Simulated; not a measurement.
# FeI2, a composed functional: a self-consistent calculation at fixed positions

Program: an electronic-structure code (development build), plane waves with its own PAW datasets. The cell is a known structure type with other elements put in, at an estimated volume. It was generated, and needn't be a real material.

## Input

Lengths are in Å, energies in eV and positions fractional. Keys for the starting density, mixing and convergence are left out.

```yaml
crystal:
  lattice:
    - [2.148373, 3.721087, 0.0]
    - [-2.148373, 3.721087, 0.0]
    - [0.0, 0.0, 6.675301]
  atoms:
    - { symbol: Fe, position: [0.0, 0.0, 0.0] }
    - { symbol: I, position: [0.33333, 0.33334, 0.25] }
    - { symbol: I, position: [0.66667, 0.66666, 0.75] }
kpoints:
  mp_grid: { grid: [3, 3, 2], shift: [0, 0, 0] }
magnetization:
  spin_polarized: false
scf:
  occupations: { method: gaussian, width: 0.0571 }
hamiltonian:
  pseudopotentials: { kind: paw }
  xc:
    exchange: hjs_pbesol
    correlation: pbesol
    exx: { coeff: 0.276, omega: 0.153 }
basis:
  ecutwfc: 420
```

## Result

The hybrid ran on the mesh above. Its free energy and density were then corrected to a 5×5×3 mesh, by adding the change that a PBEsol run showed between the two meshes.

- Free energy: -19379.0748 eV per cell, -6459.6916 eV per atom (its zero depends on the PAW datasets)
- Valence electrons: 50
- k-points at the start of the run: 6
- Spin: not polarised

Electrons near each atom are the smooth valence density's integral over a sphere (radii in Å: Fe 1.40, I 1.40). The spheres may overlap, only waves up to 11 Å⁻¹ are summed, and the values aren't ionic charges.

| Atom | Electrons |
|---|---|
| Fe 1 | 14.83 |
| I 2 | 15.04 |
| I 3 | 15.04 |

Long-wave Fourier components of the smooth valence density, as its integral over the cell times exp(-iG·r), in electrons:

| h k l | d, Å | Re | Im |
|---|---|---|---|
| 0 0 1 | 6.675 | 14.7 | 0.00 |
| 1 1 0 | 3.721 | 0.68 | 0.00 |
| 0 1 0 | 3.721 | 0.68 | 0.00 |
| 1 0 0 | 3.721 | 0.68 | 0.00 |
| 0 0 2 | 3.338 | -10.0 | 0.00 |
| 1 1 1 | 3.250 | 30.4 | 0.00 |
| 1 1 -1 | 3.250 | -6.90 | 0.00 |
| 0 1 1 | 3.250 | -6.90 | 0.00 |
| 0 1 -1 | 3.250 | 30.4 | 0.00 |
| 1 0 1 | 3.250 | -6.90 | 0.00 |
| 1 0 -1 | 3.250 | 30.4 | 0.00 |
| 1 1 2 | 2.485 | 18.4 | 0.00 |
| 1 1 -2 | 2.485 | 18.4 | 0.00 |
| 0 1 2 | 2.485 | 18.4 | 0.00 |

This state isn't known to be the ground state.
